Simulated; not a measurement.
# Na2Yb2Se4, PBE +U: a self-consistent calculation at fixed positions

Program: an electronic-structure code (development build), plane waves with its own PAW datasets. The cell is strained, with displaced atoms. It was generated, and needn't be a real material.

## Input

Lengths are in Å, energies in eV and positions fractional. Keys for the starting density, mixing and convergence are left out.

```yaml
crystal:
  lattice:
    - [6.15387, 3.505287, -0.086835]
    - [-2.076916, 3.549671, 0.056419]
    - [1.92904, 1.209042, 6.593965]
  atoms:
    - { symbol: Na, position: [0.000647, 0.008187, 0.994594] }
    - { symbol: Na, position: [0.492198, 0.516977, 0.997855] }
    - { symbol: Yb, position: [0.997187, 0.48466, 0.491469], spin: 1.0 }
    - { symbol: Yb, position: [0.508569, 0.989826, 0.497689], spin: -1.0 }
    - { symbol: Se, position: [0.256985, 0.498259, 0.730464] }
    - { symbol: Se, position: [0.759045, 0.009402, 0.725629] }
    - { symbol: Se, position: [0.245446, 0.005616, 0.273468] }
    - { symbol: Se, position: [0.747691, 0.493433, 0.26768] }
kpoints:
  mp_grid: { grid: [3, 5, 3], shift: [0.0, 0.0, 0.0] }
magnetization:
  spin_polarized: true
scf:
  occupations: { method: tetrahedron }
hamiltonian:
  pseudopotentials: { kind: paw }
  xc: pbe
  hubbard:
    projectors: all-electron-ortho-atomic
    sites: [{ species: Yb, l: f, u_eff: 5.4 }]
basis:
  ecutwfc: 420
```

## Result

- Free energy: -52449.0136 eV per cell, -6556.1267 eV per atom (its zero depends on the PAW datasets)
- Valence electrons: 130
- k-points at the start of the run: 23
- Spin: collinear
- Total spin moment of the cell: about 0.0 μB

Electrons near each atom are the smooth valence density's integral over a sphere (radii in Å: Na 1.40, Yb 1.40, Se 1.40). The spheres may overlap, only waves up to 11 Å⁻¹ are summed, and the values aren't ionic charges. The spin moments are the program's own, from other spheres that don't overlap.

| Atom | Electrons | Spin moment, μB |
|---|---|---|
| Na 1 | 8.28 | 0.00 |
| Na 2 | 8.28 | 0.00 |
| Yb 3 | 21.97 | 0.73 |
| Yb 4 | 21.95 | -0.71 |
| Se 5 | 15.12 | -0.01 |
| Se 6 | 15.17 | 0.01 |
| Se 7 | 15.15 | 0.01 |
| Se 8 | 15.17 | -0.01 |

Long-wave Fourier components of the smooth valence density, as its integral over the cell times exp(-iG·r), in electrons:

| h k l | d, Å | Re | Im |
|---|---|---|---|
| 1 0 0 | 6.722 | 0.44 | 1.10 |
| 0 0 1 | 6.619 | -34.7 | -1.10 |
| 1 0 1 | 5.698 | 0.11 | -2.52 |
| 1 0 -1 | 4.113 | -0.24 | -1.07 |
| 0 1 0 | 4.111 | 0.07 | -2.12 |
| 1 -1 0 | 3.539 | -20.3 | 4.94 |
| 0 1 1 | 3.537 | -1.00 | 2.05 |
| 1 1 0 | 3.476 | -18.7 | -3.06 |
| 2 0 1 | 3.470 | -18.1 | 0.97 |
| 0 1 -1 | 3.449 | -0.68 | 0.38 |
| 1 0 2 | 3.428 | 1.11 | 2.51 |
| 2 0 0 | 3.361 | 1.65 | 0.73 |
| 1 1 1 | 3.345 | 1.62 | 3.84 |
| 1 -1 1 | 3.323 | 1.80 | -0.51 |

This state isn't known to be the ground state.
